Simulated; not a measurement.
# S4Se4, a composed functional: a self-consistent calculation at fixed positions

Program: an electronic-structure code (development build), plane waves with its own PAW datasets. The cell is a known structure type with other elements put in, at an estimated volume. It was generated, and needn't be a real material.

## Input

Lengths are in Å, energies in eV and positions fractional. Keys for the starting density, mixing and convergence are left out.

```yaml
crystal:
  lattice:
    - [-13.122695, 0.0, 0.0]
    - [0.0, -3.145194, 2.475954]
    - [0.0, 3.145194, 2.475954]
  atoms:
    - { symbol: S, position: [0.83361, 0.9389, 0.0611] }
    - { symbol: S, position: [0.16639, 0.0611, 0.9389] }
    - { symbol: S, position: [0.66639, 0.4389, 0.5611] }
    - { symbol: S, position: [0.33361, 0.5611, 0.4389] }
    - { symbol: Se, position: [0.94816, 0.1849, 0.4403] }
    - { symbol: Se, position: [0.05184, 0.4403, 0.1849] }
    - { symbol: Se, position: [0.55184, 0.6849, 0.9403] }
    - { symbol: Se, position: [0.44816, 0.9403, 0.6849] }
kpoints:
  mp_grid: { grid: [2, 5, 5], shift: [0.0, 0.5, 0.5] }
magnetization:
  spin_polarized: false
scf:
  occupations: { method: fermi_dirac }
  lower_state_search: "off"
hamiltonian:
  pseudopotentials: { kind: paw }
  xc: { exchange: r2scan, correlation: pbe }
basis:
  ecutwfc: 500
```

## Result

- Free energy: -25528.5623 eV per cell, -3191.0703 eV per atom (its zero depends on the PAW datasets)
- Energy extrapolated to zero smearing: -25528.4302 eV per cell
- Valence electrons: 88
- k-points at the start of the run: 18
- Spin: not polarised

Electrons near each atom are the smooth valence density's integral over a sphere (radii in Å: S 1.32, Se 1.40). The spheres may overlap, only waves up to 11 Å⁻¹ are summed, and the values aren't ionic charges.

| Atom | Electrons |
|---|---|
| S 1 | 5.13 |
| S 2 | 5.13 |
| S 3 | 5.13 |
| S 4 | 5.13 |
| Se 5 | 15.28 |
| Se 6 | 15.28 |
| Se 7 | 15.28 |
| Se 8 | 15.28 |

Long-wave Fourier components of the smooth valence density, as its integral over the cell times exp(-iG·r), in electrons:

| h k l | d, Å | Re | Im |
|---|---|---|---|
| 2 0 0 | 6.561 | 35.9 | 0.00 |
| 1 0 1 | 3.730 | -5.80 | -29.4 |
| 1 0 -1 | 3.730 | -5.80 | 29.4 |
| 1 1 0 | 3.730 | -5.80 | -29.4 |
| 1 -1 0 | 3.730 | -5.80 | 29.4 |
| 2 0 1 | 3.347 | -3.82 | -18.4 |
| 2 0 -1 | 3.347 | 3.82 | -18.4 |
| 2 1 0 | 3.347 | 3.82 | 18.4 |
| 2 -1 0 | 3.347 | -3.82 | 18.4 |
| 4 0 0 | 3.281 | 6.02 | 0.00 |
| 0 1 -1 | 3.145 | 6.12 | 0.00 |
| 1 1 -1 | 3.059 | -20.1 | 0.00 |
| 1 -1 1 | 3.059 | 20.1 | 0.00 |
| 3 0 1 | 2.907 | -15.2 | -15.2 |

This state isn't known to be the ground state.
